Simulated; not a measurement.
# H6FeIn2, r2SCAN with spin-orbit coupling: a self-consistent calculation at fixed positions

Program: an electronic-structure code (development build), plane waves with its own PAW datasets. The cell is a known structure type with other elements put in, then strained and with its atoms displaced. It was generated, and needn't be a real material.

## Input

Lengths are in Å, energies in eV and positions fractional. Keys for the starting density, mixing and convergence are left out.

```yaml
crystal:
  lattice:
    - [0.018672, 3.464763, 3.479615]
    - [3.469505, 0.020783, 3.477503]
    - [3.480255, 3.473402, 0.010033]
  atoms:
    - { symbol: H, position: [0.747625, 0.232268, 0.281872] }
    - { symbol: H, position: [0.261353, 0.763629, 0.219487] }
    - { symbol: H, position: [0.268462, 0.721505, 0.764422] }
    - { symbol: H, position: [0.815571, 0.274025, 0.716435] }
    - { symbol: H, position: [0.233476, 0.205684, 0.733296] }
    - { symbol: H, position: [0.769283, 0.746468, 0.286522] }
    - { symbol: Fe, position: [0.006526, 0.037978, 0.973444] }
    - { symbol: In, position: [0.259413, 0.252259, 0.24159] }
    - { symbol: In, position: [0.786367, 0.751728, 0.73319] }
kpoints:
  mp_grid: { grid: [5, 5, 5], shift: [0.5, 0.5, 0.0] }
magnetization:
  noncollinear: true
  spin_orbit: true
scf:
  occupations: { method: fermi_dirac }
hamiltonian:
  pseudopotentials: { kind: paw_fr }
  xc: r2scan
basis:
  ecutwfc: 500
```

## Result

- Free energy: -15781.2745 eV per cell, -1753.4749 eV per atom (its zero depends on the PAW datasets)
- Energy extrapolated to zero smearing: -15781.2289 eV per cell
- Valence electrons: 48
- k-points at the start of the run: 63
- Spin: spinor wavefunctions, with every site's spin moment under 0.01 μB

Electrons near each atom are the smooth valence density's integral over a sphere (radii in Å: H 0.66, Fe 1.40, In 1.40). The spheres may overlap, only waves up to 11 Å⁻¹ are summed, and the values aren't ionic charges.

| Atom | Electrons |
|---|---|
| H 1 | 0.62 |
| H 2 | 0.63 |
| H 3 | 0.61 |
| H 4 | 0.69 |
| H 5 | 0.78 |
| H 6 | 0.62 |
| Fe 7 | 16.41 |
| In 8 | 11.34 |
| In 9 | 11.35 |

Long-wave Fourier components of the smooth valence density, as its integral over the cell times exp(-iG·r), in electrons:

| h k l | d, Å | Re | Im |
|---|---|---|---|
| 1 1 1 | 4.021 | 12.9 | -1.41 |
| 0 0 1 | 4.006 | 12.2 | 2.19 |
| 1 0 0 | 3.992 | 15.0 | -0.81 |
| 0 1 0 | 3.989 | 12.8 | -3.10 |
| 1 1 0 | 3.474 | -3.34 | -1.43 |
| 0 1 1 | 3.465 | -3.03 | -1.79 |
| 1 0 1 | 3.459 | -3.10 | 2.34 |
| 1 1 2 | 2.458 | 21.1 | 0.77 |
| 1 2 1 | 2.456 | 20.7 | -5.24 |
| 2 1 1 | 2.455 | 21.0 | -4.02 |
| 1 0 -1 | 2.450 | 20.5 | -5.49 |
| 0 1 -1 | 2.447 | 20.3 | -4.71 |
| 1 -1 0 | 2.438 | 20.8 | 0.55 |
| 2 2 1 | 2.098 | 9.12 | -3.99 |

A later search on this cell and these settings reached a lower state, so the state above isn't the ground state.
